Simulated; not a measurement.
# MnCs2F6, r2SCAN +U: a self-consistent calculation at fixed positions

Program: an electronic-structure code (development build), plane waves with its own PAW datasets. The cell is a known structure type with other elements put in, at an estimated volume. It was generated, and needn't be a real material.

## Input

Lengths are in Å, energies in eV and positions fractional. Keys for the starting density, mixing and convergence are left out.

```yaml
crystal:
  lattice:
    - [0.0, 4.45591258, 4.45591258]
    - [4.45591258, 0.0, 4.45591258]
    - [4.45591258, 4.45591258, 0.0]
  atoms:
    - { symbol: Mn, position: [0.0, 0.0, 0.0], spin: 3.0 }
    - { symbol: Cs, position: [0.25, 0.25, 0.25] }
    - { symbol: Cs, position: [0.75, 0.75, 0.75] }
    - { symbol: F, position: [0.797479738, 0.202520262, 0.202520262] }
    - { symbol: F, position: [0.202520262, 0.797479738, 0.797479738] }
    - { symbol: F, position: [0.202520262, 0.797479738, 0.202520262] }
    - { symbol: F, position: [0.797479738, 0.202520262, 0.797479738] }
    - { symbol: F, position: [0.202520262, 0.202520262, 0.797479738] }
    - { symbol: F, position: [0.797479738, 0.797479738, 0.202520262] }
kpoints:
  mp_grid: { grid: [4, 4, 4], shift: [0.0, 0.0, 0.0] }
magnetization:
  spin_polarized: true
scf:
  occupations: { method: fermi_dirac, width: 0.0499 }
hamiltonian:
  pseudopotentials: { kind: paw }
  xc: r2scan
  hubbard:
    projectors: all-electron-ortho-atomic
    sites: [{ species: Mn, l: d, u_eff: 4.25 }]
basis:
  ecutwfc: 500
```

## Result

- Free energy: -20141.5106 eV per cell, -2237.9456 eV per atom (its zero depends on the PAW datasets)
- Energy extrapolated to zero smearing: -20141.5106 eV per cell
- Valence electrons: 75
- k-points at the start of the run: 8
- Spin: collinear
- Total spin moment of the cell: about 3.0 μB

Electrons near each atom are the smooth valence density's integral over a sphere (radii in Å: Mn 1.40, Cs 1.40, F 0.96). The spheres may overlap, only waves up to 11 Å⁻¹ are summed, and the values aren't ionic charges. The spin moments are the program's own, from other spheres that don't overlap.

| Atom | Electrons | Spin moment, μB |
|---|---|---|
| Mn 1 | 16.58 | 2.59 |
| Cs 2 | 6.69 | 0.00 |
| Cs 3 | 6.69 | 0.00 |
| F 4 | 6.75 | 0.00 |
| F 5 | 6.75 | 0.00 |
| F 6 | 6.75 | 0.00 |
| F 7 | 6.75 | 0.00 |
| F 8 | 6.75 | 0.00 |
| F 9 | 6.75 | 0.00 |

Eigenvalues of the Hubbard occupation matrices (spin up; spin down):

- Mn 1 3d: 0.42 0.42 0.99 0.99 0.99; 0.11 0.11 0.11 0.28 0.28

Long-wave Fourier components of the smooth valence density, as its integral over the cell times exp(-iG·r), in electrons:

| h k l | d, Å | Re | Im |
|---|---|---|---|
| 0 0 1 | 5.145 | 24.1 | 0.00 |
| 0 1 0 | 5.145 | 24.1 | 0.00 |
| 1 0 0 | 5.145 | 24.1 | 0.00 |
| 1 1 1 | 5.145 | 24.1 | 0.00 |
| 0 1 1 | 4.456 | 16.4 | 0.00 |
| 1 0 1 | 4.456 | 16.4 | 0.00 |
| 1 1 0 | 4.456 | 16.4 | 0.00 |
| 1 2 1 | 3.151 | 9.48 | 0.00 |
| 2 1 1 | 3.151 | 9.48 | 0.00 |
| 0 1 -1 | 3.151 | 9.48 | 0.00 |
| 1 0 -1 | 3.151 | 9.48 | 0.00 |
| 1 1 2 | 3.151 | 9.48 | 0.00 |
| 1 -1 0 | 3.151 | 9.48 | 0.00 |
| 1 1 -1 | 2.687 | 7.35 | 0.00 |

This state isn't known to be the ground state.
